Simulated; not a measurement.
# RuSi2S2CuSc, a composed functional +U: a self-consistent calculation at fixed positions

Program: an electronic-structure code (development build), plane waves with its own PAW datasets. The cell is a stack of two films. It was generated, and needn't be a real material.

## Input

Lengths are in Å, energies in eV and positions fractional. Keys for the starting density, mixing and convergence are left out.

```yaml
crystal:
  lattice:
    - [3.636512, 0.012013, 0.004957]
    - [1.80785, -3.168723, -0.002271]
    - [0.014759, 0.01633, 10.890217]
  atoms:
    - { symbol: Ru, position: [0.120652, 0.34217, 0.081136], spin: 2.0 }
    - { symbol: Si, position: [0.563392, 0.628872, 0.239075], spin: 0.0 }
    - { symbol: Si, position: [0.930605, 0.86731, 0.270156], spin: 0.0 }
    - { symbol: S, position: [0.149916, 0.743706, 0.473386], spin: 0.0 }
    - { symbol: S, position: [0.50792, 0.114161, 0.756733], spin: 0.0 }
    - { symbol: Cu, position: [0.216146, 0.707837, 0.857599], spin: 1.0 }
    - { symbol: Sc, position: [0.906315, 0.389856, 0.60431], spin: 0.0 }
kpoints:
  mp_grid: { grid: [6, 6, 2], shift: [0.0, 0.5, 0.0] }
magnetization:
  spin_polarized: true
scf:
  occupations: { method: fermi_dirac }
hamiltonian:
  pseudopotentials: { kind: paw }
  xc: { exchange: r2scan, correlation: pbesol }
  hubbard:
    projectors: all-electron-ortho-atomic
    sites: [{ species: Cu, l: d, u_eff: 5.84 }]
basis:
  ecutwfc: 500
```

## Result

- Free energy: -17778.0625 eV per cell, -2539.7232 eV per atom (its zero depends on the PAW datasets)
- Energy extrapolated to zero smearing: -17778.0214 eV per cell
- Valence electrons: 66
- k-points at the start of the run: 36
- Spin: collinear
- Total spin moment of the cell: about 1.6 μB

Electrons near each atom are the smooth valence density's integral over a sphere (radii in Å: Ru 1.40, Si 1.40, S 1.32, Cu 1.40, Sc 1.40). The spheres may overlap, only waves up to 11 Å⁻¹ are summed, and the values aren't ionic charges. The spin moments are the program's own, from other spheres that don't overlap.

| Atom | Electrons | Spin moment, μB |
|---|---|---|
| Ru 1 | 14.77 | 1.55 |
| Si 2 | 4.23 | 0.01 |
| Si 3 | 4.20 | 0.00 |
| S 4 | 5.59 | 0.01 |
| S 5 | 5.58 | 0.01 |
| Cu 6 | 18.50 | 0.01 |
| Sc 7 | 9.57 | -0.03 |

Eigenvalues of the Hubbard occupation matrices (spin up; spin down):

- Cu 6 3d: 0.98 0.99 0.99 0.99 0.99; 0.97 0.99 0.99 0.99 0.99

Long-wave Fourier components of the smooth valence density, as its integral over the cell times exp(-iG·r), in electrons:

| h k l | d, Å | Re | Im |
|---|---|---|---|
| 0 0 1 | 10.890 | 11.3 | 10.8 |
| 0 0 2 | 5.445 | 0.03 | -0.97 |
| 0 0 3 | 3.630 | -14.2 | 0.62 |
| 0 1 0 | 3.175 | -12.5 | 4.74 |
| 1 0 0 | 3.164 | 14.7 | -19.1 |
| 1 1 0 | 3.147 | 2.59 | 2.13 |
| 0 1 -1 | 3.050 | 5.39 | 3.46 |
| 0 1 1 | 3.045 | -11.9 | 0.98 |
| 1 0 1 | 3.042 | 8.34 | -16.2 |
| 1 0 -1 | 3.036 | -4.24 | -14.7 |
| 1 1 1 | 3.024 | -5.12 | 16.0 |
| 1 1 -1 | 3.022 | 3.59 | -5.46 |
| 0 1 -2 | 2.746 | 19.2 | -10.5 |
| 1 0 2 | 2.741 | 19.3 | -8.63 |

This state isn't known to be the ground state.
